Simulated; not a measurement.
# SbMn2Na3O6, r2SCAN: a self-consistent calculation at fixed positions

Program: an electronic-structure code (development build), plane waves with its own PAW datasets. The cell is strained, with displaced atoms. It was generated, and needn't be a real material.

## Input

Lengths are in Å, energies in eV and positions fractional. Keys for the starting density, mixing and convergence are left out.

```yaml
crystal:
  lattice:
    - [2.822105, 4.811364, 0.050282]
    - [2.663315, -4.719448, 0.250268]
    - [1.560759, 0.144979, -5.164698]
  atoms:
    - { symbol: Sb, position: [0.994685, 0.994754, 0.994406] }
    - { symbol: Mn, position: [0.653947, 0.320507, 0.00068] }
    - { symbol: Mn, position: [0.327879, 0.679632, 0.00617] }
    - { symbol: Na, position: [0.499101, 0.512813, 0.487283] }
    - { symbol: Na, position: [0.825593, 0.155998, 0.492364] }
    - { symbol: Na, position: [0.160476, 0.831235, 0.507582] }
    - { symbol: O, position: [0.62797, 0.931416, 0.215845] }
    - { symbol: O, position: [0.054487, 0.382527, 0.790962] }
    - { symbol: O, position: [0.360853, 0.0494, 0.800336] }
    - { symbol: O, position: [0.943196, 0.641431, 0.196432] }
    - { symbol: O, position: [0.768031, 0.782673, 0.796813] }
    - { symbol: O, position: [0.229192, 0.229654, 0.214436] }
kpoints:
  mp_grid: { grid: [4, 4, 4], shift: [0.0, 0.0, 0.0] }
magnetization:
  spin_polarized: false
scf:
  occupations: { method: fermi_dirac }
  lower_state_search: "off"
hamiltonian:
  pseudopotentials: { kind: paw }
  xc: r2scan
basis:
  ecutwfc: 500
```

## Result

- Free energy: -22184.4574 eV per cell, -1848.7048 eV per atom (its zero depends on the PAW datasets)
- Energy extrapolated to zero smearing: -22184.2895 eV per cell
- Valence electrons: 108
- k-points at the start of the run: 36
- Spin: not polarised

Electrons near each atom are the smooth valence density's integral over a sphere (radii in Å: Sb 1.40, Mn 1.40, Na 1.40, O 0.95). The spheres may overlap, only waves up to 11 Å⁻¹ are summed, and the values aren't ionic charges.

| Atom | Electrons |
|---|---|
| Sb 1 | 14.21 |
| Mn 2 | 14.30 |
| Mn 3 | 14.38 |
| Na 4 | 8.42 |
| Na 5 | 8.62 |
| Na 6 | 8.58 |
| O 7 | 5.74 |
| O 8 | 5.68 |
| O 9 | 5.75 |
| O 10 | 5.75 |
| O 11 | 5.85 |
| O 12 | 5.74 |

Long-wave Fourier components of the smooth valence density, as its integral over the cell times exp(-iG·r), in electrons:

| h k l | d, Å | Re | Im |
|---|---|---|---|
| 0 0 1 | 5.238 | 23.2 | -0.92 |
| 1 -1 0 | 4.760 | 0.58 | 0.13 |
| 1 0 0 | 4.697 | 2.60 | -0.25 |
| 0 1 0 | 4.615 | 5.44 | 2.41 |
| 1 0 1 | 3.981 | 0.65 | 1.08 |
| 0 1 1 | 3.825 | 1.49 | 1.13 |
| 1 -1 1 | 3.605 | -1.59 | -3.07 |
| 1 -1 -1 | 3.446 | -3.15 | -1.05 |
| 0 1 -1 | 3.188 | -0.25 | -0.77 |
| 1 0 -1 | 3.155 | -1.76 | -1.98 |
| 2 -1 0 | 2.752 | 4.67 | 1.29 |
| 1 -2 0 | 2.703 | 6.77 | -0.12 |
| 1 1 0 | 2.668 | 23.2 | 2.27 |
| 1 1 1 | 2.643 | 6.75 | 0.69 |

This state isn't known to be the ground state.
